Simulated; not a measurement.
# Ca2Cl2H2, revPBE: a self-consistent calculation at fixed positions

Program: an electronic-structure code (development build), plane waves with its own PAW datasets. The cell is a known structure type with other elements put in, at an estimated volume. It was generated, and needn't be a real material.

## Input

Lengths are in Å, energies in eV and positions fractional. Keys for the starting density, mixing and convergence are left out.

```yaml
crystal:
  lattice:
    - [3.971157, 0.0, 0.0]
    - [0.0, 3.971157, 0.0]
    - [0.0, 0.0, 6.734038]
  atoms:
    - { symbol: Ca, position: [0.25, 0.25, 0.204] }
    - { symbol: Ca, position: [0.75, 0.75, 0.796] }
    - { symbol: Cl, position: [0.25, 0.25, 0.6478] }
    - { symbol: Cl, position: [0.75, 0.75, 0.3522] }
    - { symbol: H, position: [0.75, 0.25, 0.0] }
    - { symbol: H, position: [0.25, 0.75, 0.0] }
kpoints:
  mp_grid: { grid: [5, 5, 3], shift: [0.0, 0.0, 0.5] }
magnetization:
  spin_polarized: false
scf:
  occupations: { method: fermi_dirac }
  lower_state_search: "off"
hamiltonian:
  pseudopotentials: { kind: paw }
  xc: revpbe
basis:
  ecutwfc: 420
```

## Result

- Free energy: -5844.9505 eV per cell, -974.1584 eV per atom (its zero depends on the PAW datasets)
- Energy extrapolated to zero smearing: -5844.9505 eV per cell
- Valence electrons: 36
- k-points at the start of the run: 12
- Spin: not polarised

Electrons near each atom are the smooth valence density's integral over a sphere (radii in Å: Ca 1.40, Cl 1.28, H 0.66). The spheres may overlap, only waves up to 11 Å⁻¹ are summed, and the values aren't ionic charges.

| Atom | Electrons |
|---|---|
| Ca 1 | 8.34 |
| Ca 2 | 8.34 |
| Cl 3 | 6.27 |
| Cl 4 | 6.27 |
| H 5 | 0.66 |
| H 6 | 0.66 |

Long-wave Fourier components of the smooth valence density, as its integral over the cell times exp(-iG·r), in electrons:

| h k l | d, Å | Re | Im |
|---|---|---|---|
| 0 0 1 | 6.734 | -0.45 | 0.00 |
| 0 1 1 | 3.421 | -5.12 | 0.00 |
| 0 1 -1 | 3.421 | 5.12 | 0.00 |
| 1 0 1 | 3.421 | -5.12 | 0.00 |
| 1 0 -1 | 3.421 | 5.12 | 0.00 |
| 0 0 2 | 3.367 | -10.7 | 0.00 |
| 1 1 0 | 2.808 | -15.5 | 0.00 |
| 1 -1 0 | 2.808 | 15.5 | 0.00 |
| 1 1 1 | 2.592 | 1.98 | 0.00 |
| 1 1 -1 | 2.592 | 1.98 | 0.00 |
| 1 -1 1 | 2.592 | -1.98 | 0.00 |
| 1 -1 -1 | 2.592 | -1.98 | 0.00 |
| 0 1 2 | 2.568 | -10.6 | 0.00 |
| 0 1 -2 | 2.568 | 10.6 | 0.00 |

This state isn't known to be the ground state.
